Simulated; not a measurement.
# O8RuOs2Li2, PBE: a self-consistent calculation at fixed positions

Program: an electronic-structure code (development build), plane waves with its own PAW datasets. The cell is a known structure type with other elements put in, then strained and with its atoms displaced. It was generated, and needn't be a real material.

## Input

Lengths are in Å, energies in eV and positions fractional. Keys for the starting density, mixing and convergence are left out.

```yaml
crystal:
  lattice:
    - [5.042491, -0.000563, 0.002597]
    - [2.483771, 5.19957, 0.001651]
    - [-0.150937, 2.271704, 5.575998]
  atoms:
    - { symbol: O, position: [0.048654, 0.228387, 0.91764] }
    - { symbol: O, position: [0.982616, 0.742866, 0.089538] }
    - { symbol: Ru, position: [0.515172, 0.000192, 0.032993] }
    - { symbol: Os, position: [0.745912, 0.500092, 0.675086] }
    - { symbol: Os, position: [0.23806, 0.467717, 0.361944] }
    - { symbol: O, position: [0.547081, 0.288444, 0.650611] }
    - { symbol: O, position: [0.495081, 0.723224, 0.295371] }
    - { symbol: O, position: [0.960111, 0.702348, 0.536142] }
    - { symbol: O, position: [0.047737, 0.283832, 0.476885] }
    - { symbol: O, position: [0.492, 0.751052, 0.826164] }
    - { symbol: O, position: [0.472396, 0.238921, 0.20391] }
    - { symbol: Li, position: [0.004528, 0.071534, 0.247263] }
    - { symbol: Li, position: [0.035747, 0.886066, 0.754122] }
kpoints:
  mp_grid: { grid: [4, 4, 3], shift: [0.0, 0.5, 0.0] }
magnetization:
  spin_polarized: false
scf:
  occupations: { method: fermi_dirac }
  lower_state_search: "off"
hamiltonian:
  pseudopotentials: { kind: paw }
  xc: pbe
basis:
  ecutwfc: 420
```

## Result

- Free energy: -33590.4202 eV per cell, -2583.8785 eV per atom (its zero depends on the PAW datasets)
- Energy extrapolated to zero smearing: -33590.2766 eV per cell
- Valence electrons: 102
- k-points at the start of the run: 24
- Spin: not polarised

Electrons near each atom are the smooth valence density's integral over a sphere (radii in Å: O 0.95, Ru 1.40, Os 1.40, Li 1.40). The spheres may overlap, only waves up to 11 Å⁻¹ are summed, and the values aren't ionic charges.

| Atom | Electrons |
|---|---|
| O 1 | 5.76 |
| O 2 | 5.75 |
| Ru 3 | 15.37 |
| Os 4 | 15.51 |
| Os 5 | 16.09 |
| O 6 | 5.75 |
| O 7 | 5.66 |
| O 8 | 5.72 |
| O 9 | 5.85 |
| O 10 | 5.58 |
| O 11 | 5.71 |
| Li 12 | 2.94 |
| Li 13 | 3.07 |

Long-wave Fourier components of the smooth valence density, as its integral over the cell times exp(-iG·r), in electrons:

| h k l | d, Å | Re | Im |
|---|---|---|---|
| 0 0 1 | 5.576 | -3.13 | -2.05 |
| 0 1 0 | 4.815 | -11.8 | -1.82 |
| 0 1 1 | 4.604 | 28.1 | -0.72 |
| 1 1 0 | 4.470 | -15.6 | -0.12 |
| 1 0 0 | 4.462 | -7.66 | -0.43 |
| 1 0 -1 | 3.873 | 6.64 | -1.44 |
| 1 1 1 | 3.784 | 12.7 | 4.25 |
| 1 1 -1 | 3.252 | -24.7 | -8.91 |
| 1 0 1 | 3.192 | -26.7 | 3.56 |
| 0 1 -1 | 3.110 | 24.1 | 7.18 |
| 0 1 2 | 2.942 | 10.9 | -5.63 |
| 1 -1 -1 | 2.829 | -20.9 | 1.07 |
| 1 2 1 | 2.797 | -22.3 | 0.14 |
| 0 0 2 | 2.788 | -0.61 | -3.51 |

This state isn't known to be the ground state.
